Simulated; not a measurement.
# YbIn3, r2SCAN +U: a self-consistent calculation at fixed positions

Program: an electronic-structure code (development build), plane waves with its own PAW datasets. The cell is strained, with displaced atoms. It was generated, and needn't be a real material.

## Input

Lengths are in Å, energies in eV and positions fractional. Keys for the starting density, mixing and convergence are left out.

```yaml
crystal:
  lattice:
    - [4.420739, -0.014025, -0.020234]
    - [-0.014025, 4.470217, 0.016355]
    - [-0.020234, 0.016355, 4.523987]
  atoms:
    - { symbol: Yb, position: [0.013092, 0.988722, 0.991878] }
    - { symbol: In, position: [0.984496, 0.497264, 0.514694] }
    - { symbol: In, position: [0.502285, 0.020784, 0.48918] }
    - { symbol: In, position: [0.55214, 0.534014, 0.967146] }
kpoints:
  mp_grid: { grid: [4, 4, 4], shift: [0.0, 0.0, 0.5] }
magnetization:
  spin_polarized: true
scf:
  occupations: { method: methfessel_paxton, width: 0.0644 }
hamiltonian:
  pseudopotentials: { kind: paw }
  xc: r2scan
  hubbard:
    projectors: all-electron-ortho-atomic
    sites: [{ species: Yb, l: f, u_eff: 5.91 }]
basis:
  ecutwfc: 500
```

## Result

- Free energy: -30642.1759 eV per cell, -7660.5440 eV per atom (its zero depends on the PAW datasets)
- Energy extrapolated to zero smearing: -30642.1756 eV per cell
- Valence electrons: 63
- k-points at the start of the run: 32
- Spin: collinear, with every site's spin moment under 0.01 μB

Electrons near each atom are the smooth valence density's integral over a sphere (radii in Å: Yb 1.40, In 1.40). The spheres may overlap, only waves up to 11 Å⁻¹ are summed, and the values aren't ionic charges.

| Atom | Electrons |
|---|---|
| Yb 1 | 22.27 |
| In 2 | 11.58 |
| In 3 | 11.56 |
| In 4 | 11.60 |

Eigenvalues of the Hubbard occupation matrices (spin up; spin down):

- Yb 1 4f: 0.99 0.99 0.99 0.99 0.99 0.99 0.99; 0.99 0.99 0.99 0.99 0.99 0.99 0.99

Long-wave Fourier components of the smooth valence density, as the integral over the cell of the density times exp(-iG·r), in electrons:

| h k l | d, Å | Re | Im |
|---|---|---|---|
| 0 0 1 | 4.524 | 9.77 | 3.29 |
| 0 1 0 | 4.470 | 10.0 | 2.06 |
| 1 0 0 | 4.420 | 10.3 | 2.64 |
| 0 1 1 | 3.191 | 8.95 | 2.06 |
| 1 0 -1 | 3.176 | 10.1 | -0.37 |
| 0 1 -1 | 3.168 | 9.86 | 6.02 |
| 1 -1 0 | 3.153 | 8.90 | -5.04 |
| 1 0 1 | 3.147 | 9.07 | 0.84 |
| 1 1 0 | 3.133 | 8.05 | -3.99 |
| 1 -1 -1 | 2.601 | 34.0 | -3.66 |
| 1 1 -1 | 2.577 | 32.4 | -5.39 |
| 1 1 1 | 2.574 | 34.0 | -1.91 |
| 1 -1 1 | 2.573 | 34.2 | 0.20 |
| 0 0 2 | 2.262 | 29.6 | 3.35 |

This state isn't known to be the ground state.
